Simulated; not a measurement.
# Si2F7, PBE: a self-consistent calculation at fixed positions

Program: an electronic-structure code (development build), plane waves with its own PAW datasets. The cell is a crystal's, with a point defect. It was generated, and needn't be a real material.

## Input

Lengths are in Å, energies in eV and positions fractional. Keys for the starting density, mixing and convergence are left out.

```yaml
crystal:
  lattice:
    - [-0.194582, 5.305795, 5.168825]
    - [2.883448, -2.87068, 2.704904]
    - [2.613286, 2.638308, -2.667114]
  atoms:
    - { symbol: Si, position: [0.999406, 0.997961, 0.003707] }
    - { symbol: Si, position: [0.484914, 0.510738, 0.526069] }
    - { symbol: F, position: [0.652665, 0.663762, 0.645478] }
    - { symbol: F, position: [0.300728, 0.635243, 0.700895] }
    - { symbol: F, position: [0.838259, 0.153809, 0.198648] }
    - { symbol: F, position: [0.999754, 0.047315, 0.633927] }
    - { symbol: F, position: [0.503327, 0.507054, 0.159365] }
    - { symbol: F, position: [0.005848, 0.701293, 0.057776] }
    - { symbol: F, position: [0.493755, 0.156573, 0.500592] }
kpoints:
  mp_grid: { grid: [3, 4, 4], shift: [0.5, 0.5, 0.0] }
magnetization:
  spin_polarized: false
scf:
  occupations: { method: fermi_dirac }
  lower_state_search: "off"
hamiltonian:
  pseudopotentials: { kind: paw }
  xc: pbe
basis:
  ecutwfc: 420
```

## Result

- Free energy: -6934.2423 eV per cell, -770.4714 eV per atom (its zero depends on the PAW datasets)
- Energy extrapolated to zero smearing: -6934.1993 eV per cell
- Valence electrons: 57
- k-points at the start of the run: 24
- Spin: not polarised

Electrons near each atom are the smooth valence density's integral over a sphere (radii in Å: Si 1.40, F 0.96). The spheres may overlap, only waves up to 11 Å⁻¹ are summed, and the values aren't ionic charges.

| Atom | Electrons |
|---|---|
| Si 1 | 6.21 |
| Si 2 | 7.99 |
| F 3 | 6.91 |
| F 4 | 6.75 |
| F 5 | 6.79 |
| F 6 | 6.67 |
| F 7 | 6.75 |
| F 8 | 6.80 |
| F 9 | 6.73 |

Long-wave Fourier components of the smooth valence density, as its integral over the cell times exp(-iG·r), in electrons:

| h k l | d, Å | Re | Im |
|---|---|---|---|
| 1 0 0 | 7.398 | -2.35 | 4.20 |
| 0 1 0 | 4.614 | -2.39 | 4.16 |
| 0 0 1 | 4.323 | -4.83 | 2.31 |
| 1 -1 0 | 4.017 | 10.4 | 2.47 |
| 0 1 -1 | 3.839 | 4.41 | 5.25 |
| 1 1 0 | 3.820 | 18.7 | 5.66 |
| 1 0 -1 | 3.776 | 4.40 | 0.90 |
| 2 0 0 | 3.699 | 17.1 | 3.22 |
| 1 0 1 | 3.690 | 17.1 | 0.13 |
| 1 -1 1 | 3.440 | -5.84 | 2.55 |
| 1 1 -1 | 3.376 | -2.13 | 6.31 |
| 2 -1 0 | 2.968 | -3.07 | 7.19 |
| 2 0 -1 | 2.848 | -4.43 | 8.11 |
| 2 1 0 | 2.810 | 10.0 | 0.17 |

This state isn't known to be the ground state.
